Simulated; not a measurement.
# Se2CeRb, PBE: a self-consistent calculation at fixed positions

Program: an electronic-structure code (development build), plane waves with its own PAW datasets. The cell is strained, with displaced atoms. It was generated, and needn't be a real material.

## Input

Lengths are in Å, energies in eV and positions fractional. Keys for the starting density, mixing and convergence are left out.

```yaml
crystal:
  lattice:
    - [2.178101, 3.788961, 0.021628]
    - [-2.138421, 3.766051, -0.006876]
    - [-2.100418, 1.263018, 7.712838]
  atoms:
    - { symbol: Se, position: [0.220322, 0.562445, 0.682758] }
    - { symbol: Se, position: [0.751115, 0.403442, 0.297779] }
    - { symbol: Ce, position: [0.463802, 0.994001, 0.509294] }
    - { symbol: Rb, position: [0.005665, 0.929137, 0.039759] }
kpoints:
  mp_grid: { grid: [5, 5, 3], shift: [0.5, 0.0, 0.5] }
magnetization:
  spin_polarized: false
scf:
  occupations: { method: fermi_dirac }
  lower_state_search: "off"
hamiltonian:
  pseudopotentials: { kind: paw }
  xc: pbe
basis:
  ecutwfc: 420
```

## Result

- Free energy: -20787.3211 eV per cell, -5196.8303 eV per atom (its zero depends on the PAW datasets)
- Energy extrapolated to zero smearing: -20787.1657 eV per cell
- Valence electrons: 53
- k-points at the start of the run: 38
- Spin: not polarised

Electrons near each atom are the smooth valence density's integral over a sphere (radii in Å: Se 1.40, Ce 1.40, Rb 1.40). The spheres may overlap, only waves up to 11 Å⁻¹ are summed, and the values aren't ionic charges.

| Atom | Electrons |
|---|---|
| Se 1 | 15.18 |
| Se 2 | 15.15 |
| Ce 3 | 9.37 |
| Rb 4 | 7.50 |

Long-wave Fourier components of the smooth valence density, as its integral over the cell times exp(-iG·r), in electrons:

| h k l | d, Å | Re | Im |
|---|---|---|---|
| 0 0 1 | 7.724 | -13.2 | -2.00 |
| 0 0 2 | 3.862 | -7.61 | -5.67 |
| 1 1 0 | 3.726 | 8.47 | 2.37 |
| 1 0 0 | 3.724 | 1.65 | -1.36 |
| 0 1 1 | 3.678 | -4.33 | 0.60 |
| 1 1 1 | 3.595 | -12.7 | -4.17 |
| 1 0 -1 | 3.566 | -12.8 | 2.08 |
| 0 1 0 | 3.561 | -10.7 | 0.11 |
| 1 0 1 | 3.176 | 29.5 | 2.68 |
| 1 1 -1 | 3.159 | 24.4 | 6.50 |
| 0 1 2 | 3.123 | 30.7 | 4.41 |
| 1 1 2 | 2.933 | 6.07 | 1.13 |
| 0 1 -1 | 2.920 | 15.0 | 2.90 |
| 1 0 -2 | 2.903 | 12.0 | -0.14 |

This state isn't known to be the ground state.
